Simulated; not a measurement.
# Mn2O4, PBE: a self-consistent calculation at fixed positions

Program: an electronic-structure code (development build), plane waves with its own PAW datasets. The cell is a known structure type with other elements put in, at an estimated volume. It was generated, and needn't be a real material.

## Input

Lengths are in Å, energies in eV and positions fractional. Keys for the starting density, mixing and convergence are left out.

```yaml
crystal:
  lattice:
    - [4.37658236, 0.0, 0.0]
    - [0.0, 4.37658236, 0.0]
    - [0.0, 0.0, 2.87695375]
  atoms:
    - { symbol: Mn, position: [0.0, 0.0, 0.0], spin: 3.0 }
    - { symbol: Mn, position: [0.5, 0.5, 0.5], spin: 3.0 }
    - { symbol: O, position: [0.304, 0.304, 0.0] }
    - { symbol: O, position: [0.696, 0.696, 0.0] }
    - { symbol: O, position: [0.804, 0.196, 0.5] }
    - { symbol: O, position: [0.196, 0.804, 0.5] }
kpoints:
  mp_grid: { grid: [4, 4, 6], shift: [0.0, 0.0, 0.5] }
magnetization:
  spin_polarized: true
scf:
  occupations: { method: fermi_dirac }
hamiltonian:
  pseudopotentials: { kind: paw }
  xc: pbe
basis:
  ecutwfc: 420
```

## Result

- Free energy: -10067.6396 eV per cell, -1677.9399 eV per atom (its zero depends on the PAW datasets)
- Energy extrapolated to zero smearing: -10067.6211 eV per cell
- Valence electrons: 54
- k-points at the start of the run: 48 (the crystal's symmetry wasn't imposed)
- Spin: collinear
- Total spin moment of the cell: about 0.0 μB

Electrons near each atom are the smooth valence density's integral over a sphere (radii in Å: Mn 1.40, O 0.95). The spheres may overlap, only waves up to 11 Å⁻¹ are summed, and the values aren't ionic charges. The spin moments are the program's own, from other spheres that don't overlap.

| Atom | Electrons | Spin moment, μB |
|---|---|---|
| Mn 1 | 16.00 | -2.20 |
| Mn 2 | 16.00 | 2.20 |
| O 3 | 5.74 | 0.04 |
| O 4 | 5.74 | 0.04 |
| O 5 | 5.74 | -0.04 |
| O 6 | 5.74 | -0.04 |

Long-wave Fourier components of the smooth valence density, as its integral over the cell times exp(-iG·r), in electrons:

| h k l | d, Å | Re | Im |
|---|---|---|---|
| 1 1 0 | 3.095 | 22.6 | 0.00 |
| 1 -1 0 | 3.095 | 22.6 | 0.00 |
| 0 1 1 | 2.404 | 12.6 | 0.00 |
| 0 1 -1 | 2.404 | 12.6 | 0.00 |
| 1 0 1 | 2.404 | 12.6 | 0.00 |
| 1 0 -1 | 2.404 | 12.6 | 0.00 |
| 0 2 0 | 2.188 | 5.78 | 0.00 |
| 2 0 0 | 2.188 | 5.78 | 0.00 |
| 1 1 1 | 2.107 | -11.5 | 0.00 |
| 1 1 -1 | 2.107 | -11.5 | 0.00 |
| 1 -1 1 | 2.107 | 11.5 | 0.00 |
| 1 -1 -1 | 2.107 | 11.5 | 0.00 |
| 1 2 0 | 1.957 | 6.95 | 0.00 |
| 1 -2 0 | 1.957 | -6.95 | 0.00 |

This state isn't known to be the ground state.
